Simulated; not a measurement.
# S4Tl2Co4, r2SCAN +U: a self-consistent calculation at fixed positions

Program: an electronic-structure code (development build), plane waves with its own PAW datasets. The cell matches entry 1524706 of the Crystallography Open Database, at 0.966 times its volume per atom.

## Input

Lengths are in Å, energies in eV and positions fractional. Keys for the starting density, mixing and convergence are left out.

```yaml
crystal:
  lattice:
    - [0.0, 0.0, 12.80799744]
    - [3.69826478, 0.0, 0.0]
    - [0.0, 3.69826478, 0.0]
  atoms:
    - { symbol: S, position: [0.3474, 0.0, 0.0] }
    - { symbol: S, position: [0.8474, 0.5, 0.5] }
    - { symbol: S, position: [0.1526, 0.5, 0.5] }
    - { symbol: S, position: [0.6526, 0.0, 0.0] }
    - { symbol: Tl, position: [0.0, 0.0, 0.0] }
    - { symbol: Tl, position: [0.5, 0.5, 0.5] }
    - { symbol: Co, position: [0.25, 0.0, 0.5] }
    - { symbol: Co, position: [0.75, 0.5, 0.0] }
    - { symbol: Co, position: [0.25, 0.5, 0.0] }
    - { symbol: Co, position: [0.75, 0.0, 0.5] }
kpoints:
  mp_grid: { grid: [2, 5, 5], shift: [0.0, 0.5, 0.5] }
magnetization:
  spin_polarized: true
scf:
  occupations: { method: fermi_dirac }
hamiltonian:
  pseudopotentials: { kind: paw }
  xc: r2scan
  hubbard:
    projectors: all-electron-ortho-atomic
    sites: [{ species: Co, l: d, u_eff: 3.95 }]
basis:
  ecutwfc: 500
```

## Result

- Free energy: -47063.3860 eV per cell, -4706.3386 eV per atom (its zero depends on the PAW datasets)
- Energy extrapolated to zero smearing: -47063.3599 eV per cell
- Valence electrons: 118
- k-points at the start of the run: 26 (the crystal's symmetry wasn't imposed)
- Spin: collinear
- Total spin moment of the cell: about 0.0 μB

Electrons near each atom are the smooth valence density's integral over a sphere (radii in Å: S 1.32, Tl 1.40, Co 1.39). The spheres may overlap, only waves up to 11 Å⁻¹ are summed, and the values aren't ionic charges. The spin moments are the program's own, from other spheres that don't overlap.

| Atom | Electrons | Spin moment, μB |
|---|---|---|
| S 1 | 5.71 | -0.05 |
| S 2 | 5.71 | -0.05 |
| S 3 | 5.71 | 0.05 |
| S 4 | 5.71 | 0.05 |
| Tl 5 | 11.19 | 0.00 |
| Tl 6 | 11.19 | 0.00 |
| Co 7 | 17.12 | 1.92 |
| Co 8 | 17.12 | 1.92 |
| Co 9 | 17.12 | -1.92 |
| Co 10 | 17.12 | -1.92 |

Long-wave Fourier components of the smooth valence density, as its integral over the cell times exp(-iG·r), in electrons:

| h k l | d, Å | Re | Im |
|---|---|---|---|
| 2 0 0 | 6.404 | -47.7 | 0.00 |
| 1 0 1 | 3.553 | 8.38 | 0.00 |
| 1 0 -1 | 3.553 | 8.38 | 0.00 |
| 1 1 0 | 3.553 | 8.28 | 0.00 |
| 1 -1 0 | 3.553 | 8.28 | 0.00 |
| 4 0 0 | 3.202 | 57.6 | 0.00 |
| 3 0 1 | 2.795 | 21.7 | 0.00 |
| 3 0 -1 | 2.795 | 21.7 | 0.00 |
| 3 1 0 | 2.795 | 22.0 | 0.00 |
| 3 -1 0 | 2.795 | 22.0 | 0.00 |
| 0 1 1 | 2.615 | -26.9 | 0.00 |
| 0 1 -1 | 2.615 | -26.9 | 0.00 |
| 2 1 1 | 2.421 | 53.0 | 0.00 |
| 2 1 -1 | 2.421 | 53.0 | 0.00 |

This state isn't known to be the ground state.
